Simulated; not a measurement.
# TlPd3, BLYP: a self-consistent calculation at fixed positions

Program: an electronic-structure code (development build), plane waves with its own PAW datasets. The cell is a slab in vacuum. It was generated, and needn't be a real material.

## Input

Lengths are in Å, energies in eV and positions fractional. Keys for the starting density, mixing and convergence are left out.

```yaml
crystal:
  lattice:
    - [4.707167, 0.0, 0.0]
    - [-1.172409, 4.490824, 0.0]
    - [0.0, 0.0, 13.391825]
  atoms:
    - { symbol: Tl, position: [0.330396, 0.590118, 0.168427] }
    - { symbol: Pd, position: [0.910448, 0.646409, 0.055974] }
    - { symbol: Pd, position: [0.338015, 0.147949, 0.057032] }
    - { symbol: Pd, position: [0.883104, 0.097143, 0.162624] }
kpoints:
  mp_grid: { grid: [4, 4, 1], shift: [0.5, 0.0, 0.0] }
magnetization:
  spin_polarized: false
scf:
  occupations: { method: fermi_dirac }
  lower_state_search: "off"
hamiltonian:
  pseudopotentials: { kind: paw }
  xc: blyp
basis:
  ecutwfc: 420
```

## Result

- Free energy: -32432.6375 eV per cell, -8108.1594 eV per atom (its zero depends on the PAW datasets)
- Energy extrapolated to zero smearing: -32432.5591 eV per cell
- Valence electrons: 67
- k-points at the start of the run: 8
- Spin: not polarised

Electrons near each atom are the smooth valence density's integral over a sphere (radii in Å: Tl 1.40, Pd 1.40). The spheres may overlap, only waves up to 11 Å⁻¹ are summed, and the values aren't ionic charges.

| Atom | Electrons |
|---|---|
| Tl 1 | 11.41 |
| Pd 2 | 17.21 |
| Pd 3 | 17.23 |
| Pd 4 | 17.22 |

Long-wave Fourier components of the smooth valence density, as its integral over the cell times exp(-iG·r), in electrons:

| h k l | d, Å | Re | Im |
|---|---|---|---|
| 0 0 1 | 13.392 | 48.3 | -38.1 |
| 0 0 2 | 6.696 | 11.5 | -45.5 |
| 1 0 0 | 4.554 | 11.1 | -3.18 |
| 0 1 0 | 4.491 | 3.92 | -3.41 |
| 0 0 3 | 4.464 | -10.0 | -26.5 |
| 1 0 1 | 4.312 | 7.29 | -9.99 |
| 1 0 -1 | 4.312 | 8.27 | 3.57 |
| 0 1 1 | 4.258 | -0.59 | -5.23 |
| 0 1 -1 | 4.258 | 5.03 | 1.35 |
| 1 0 2 | 3.766 | -0.20 | -11.6 |
| 1 0 -2 | 3.766 | 2.12 | 4.75 |
| 0 1 2 | 3.730 | -4.67 | -2.59 |
| 0 1 -2 | 3.730 | 1.72 | 4.95 |
| 1 -1 0 | 3.699 | 6.28 | -4.41 |

This state isn't known to be the ground state.
